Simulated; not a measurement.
# Sn2Co2S8Cu4, LDA: a self-consistent calculation at fixed positions

Program: an electronic-structure code (development build), plane waves with its own PAW datasets. The cell is a slab in vacuum. It was generated, and needn't be a real material.

## Input

Lengths are in Å, energies in eV and positions fractional. Keys for the starting density, mixing and convergence are left out.

```yaml
crystal:
  lattice:
    - [5.476305, 0.0, 0.0]
    - [-2.660151, -6.100289, 0.0]
    - [0.0, 0.0, 26.30838025]
  atoms:
    - { symbol: Sn, position: [0.687735, 0.365791, 0.49484072] }
    - { symbol: Sn, position: [0.892973, 0.774035, 0.67690903] }
    - { symbol: Co, position: [0.078834, 0.15474, 0.40399179] }
    - { symbol: Co, position: [0.32358, 0.585561, 0.59366191] }
    - { symbol: S, position: [0.221507, 0.039661, 0.48518698] }
    - { symbol: S, position: [0.491708, 0.458292, 0.66033126] }
    - { symbol: S, position: [0.972981, 0.516111, 0.42151297] }
    - { symbol: S, position: [0.217552, 0.918382, 0.60721203] }
    - { symbol: S, position: [0.729737, 0.927962, 0.38811116] }
    - { symbol: S, position: [0.859798, 0.270375, 0.57715019] }
    - { symbol: S, position: [0.398122, 0.298501, 0.32309097] }
    - { symbol: S, position: [0.63804, 0.728717, 0.52572391] }
    - { symbol: Cu, position: [0.416424, 0.780909, 0.45207236] }
    - { symbol: Cu, position: [0.617371, 0.221837, 0.64724351] }
    - { symbol: Cu, position: [0.747848, 0.554769, 0.35924616] }
    - { symbol: Cu, position: [0.982409, 0.01653, 0.54680331] }
kpoints:
  mp_grid: { grid: [4, 3, 1], shift: [0.5, 0.0, 0.0] }
magnetization:
  spin_polarized: false
scf:
  occupations: { method: gaussian, width: 0.0732 }
  lower_state_search: "off"
hamiltonian:
  pseudopotentials: { kind: paw }
  xc: lda
efield:
  axis: 3
  dipole_correction: true
basis:
  ecutwfc: 420
```

## Result

- Free energy: -55058.5615 eV per cell, -3441.1601 eV per atom (its zero depends on the PAW datasets)
- Energy extrapolated to zero smearing: -55058.5277 eV per cell
- Valence electrons: 186
- k-points at the start of the run: 6
- Spin: not polarised

Electrons near each atom are the smooth valence density's integral over a sphere (radii in Å: Sn 1.40, Co 1.39, S 1.32, Cu 1.40). The spheres may overlap, only waves up to 11 Å⁻¹ are summed, and the values aren't ionic charges.

| Atom | Electrons |
|---|---|
| Sn 1 | 12.22 |
| Sn 2 | 12.21 |
| Co 3 | 16.58 |
| Co 4 | 16.30 |
| S 5 | 5.40 |
| S 6 | 5.60 |
| S 7 | 5.34 |
| S 8 | 5.30 |
| S 9 | 5.42 |
| S 10 | 5.37 |
| S 11 | 5.03 |
| S 12 | 5.33 |
| Cu 13 | 18.42 |
| Cu 14 | 18.83 |
| Cu 15 | 18.58 |
| Cu 16 | 19.26 |

Long-wave Fourier components of the smooth valence density, as its integral over the cell times exp(-iG·r), in electrons:

| h k l | d, Å | Re | Im |
|---|---|---|---|
| 0 0 1 | 26.308 | -145 | 12.0 |
| 0 0 2 | 13.154 | 53.4 | -10.4 |
| 0 0 3 | 8.770 | 21.9 | -2.76 |
| 0 0 4 | 6.577 | -41.3 | 12.5 |
| 0 1 0 | 6.100 | -2.19 | -0.14 |
| 0 1 1 | 5.943 | -3.25 | 6.32 |
| 0 1 -1 | 5.943 | -3.03 | -8.27 |
| 0 1 2 | 5.534 | 10.3 | -3.14 |
| 0 1 -2 | 5.534 | 18.1 | 11.6 |
| 0 0 5 | 5.262 | 17.6 | -8.15 |
| 1 0 0 | 5.020 | -2.34 | 18.6 |
| 0 1 3 | 5.008 | -12.7 | -7.90 |
| 0 1 -3 | 5.008 | -28.8 | -8.39 |
| 1 -1 0 | 4.972 | 19.0 | -9.48 |

This state isn't known to be the ground state.
